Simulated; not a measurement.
# Zn2Si2O8Au4, PBE: a self-consistent calculation at fixed positions

Program: an electronic-structure code (development build), plane waves with its own PAW datasets. The cell is a known structure type with other elements put in, then strained and with its atoms displaced. It was generated, and needn't be a real material.

## Input

Lengths are in Å, energies in eV and positions fractional. Keys for the starting density, mixing and convergence are left out.

```yaml
crystal:
  lattice:
    - [6.818704, 0.25223, -0.042303]
    - [0.198823, 5.336038, 0.199745]
    - [0.007633, 0.198447, 5.392295]
  atoms:
    - { symbol: Zn, position: [0.997197, 0.193353, 0.993203] }
    - { symbol: Zn, position: [0.501365, 0.826189, 0.491918] }
    - { symbol: Si, position: [0.249303, 0.700487, 0.025293] }
    - { symbol: Si, position: [0.743671, 0.310465, 0.531918] }
    - { symbol: O, position: [0.702258, 0.587138, 0.423094] }
    - { symbol: O, position: [0.188616, 0.424192, 0.932775] }
    - { symbol: Au, position: [0.501443, 0.194448, 0.977621] }
    - { symbol: Au, position: [0.003705, 0.799767, 0.501655] }
    - { symbol: O, position: [0.294893, 0.706356, 0.305176] }
    - { symbol: O, position: [0.800523, 0.296863, 0.805951] }
    - { symbol: Au, position: [0.750859, 0.701116, 0.017627] }
    - { symbol: Au, position: [0.260597, 0.308538, 0.511954] }
    - { symbol: O, position: [0.950417, 0.206544, 0.352849] }
    - { symbol: O, position: [0.45572, 0.793895, 0.853428] }
    - { symbol: O, position: [0.574838, 0.140833, 0.436238] }
    - { symbol: O, position: [0.059294, 0.863239, 0.924804] }
kpoints:
  mp_grid: { grid: [3, 4, 4], shift: [0.5, 0.5, 0.5] }
magnetization:
  spin_polarized: false
scf:
  occupations: { method: fermi_dirac }
  lower_state_search: "off"
hamiltonian:
  pseudopotentials: { kind: paw }
  xc: pbe
basis:
  ecutwfc: 420
```

## Result

- Free energy: -65040.9638 eV per cell, -4065.0602 eV per atom (its zero depends on the PAW datasets)
- Energy extrapolated to zero smearing: -65040.9125 eV per cell
- Valence electrons: 156
- k-points at the start of the run: 24
- Spin: not polarised

Electrons near each atom are the smooth valence density's integral over a sphere (radii in Å: Zn 1.40, Si 1.40, O 0.95, Au 1.40). The spheres may overlap, only waves up to 11 Å⁻¹ are summed, and the values aren't ionic charges.

| Atom | Electrons |
|---|---|
| Zn 1 | 12.77 |
| Zn 2 | 12.43 |
| Si 3 | 7.24 |
| Si 4 | 7.63 |
| O 5 | 5.91 |
| O 6 | 5.79 |
| Au 7 | 17.71 |
| Au 8 | 17.71 |
| O 9 | 5.90 |
| O 10 | 6.00 |
| Au 11 | 17.75 |
| Au 12 | 17.70 |
| O 13 | 5.69 |
| O 14 | 5.72 |
| O 15 | 5.86 |
| O 16 | 5.88 |

Long-wave Fourier components of the smooth valence density, as its integral over the cell times exp(-iG·r), in electrons:

| h k l | d, Å | Re | Im |
|---|---|---|---|
| 1 0 0 | 6.805 | -0.30 | 0.89 |
| 0 0 1 | 5.381 | -0.19 | 1.92 |
| 0 1 0 | 5.314 | 3.91 | 0.29 |
| 1 1 0 | 4.348 | -14.4 | 5.31 |
| 1 0 -1 | 4.239 | -3.06 | 15.5 |
| 1 0 1 | 4.202 | -0.65 | 14.3 |
| 1 -1 0 | 4.045 | 10.9 | -2.93 |
| 0 1 1 | 3.930 | 5.89 | -8.03 |
| 0 1 -1 | 3.647 | -5.63 | -10.1 |
| 1 1 1 | 3.477 | -3.15 | -7.03 |
| 2 0 0 | 3.402 | 14.3 | -1.38 |
| 1 -1 -1 | 3.334 | -2.38 | 0.06 |
| 1 1 -1 | 3.294 | 1.00 | -4.36 |
| 1 -1 1 | 3.141 | 1.82 | -4.40 |

This state isn't known to be the ground state.
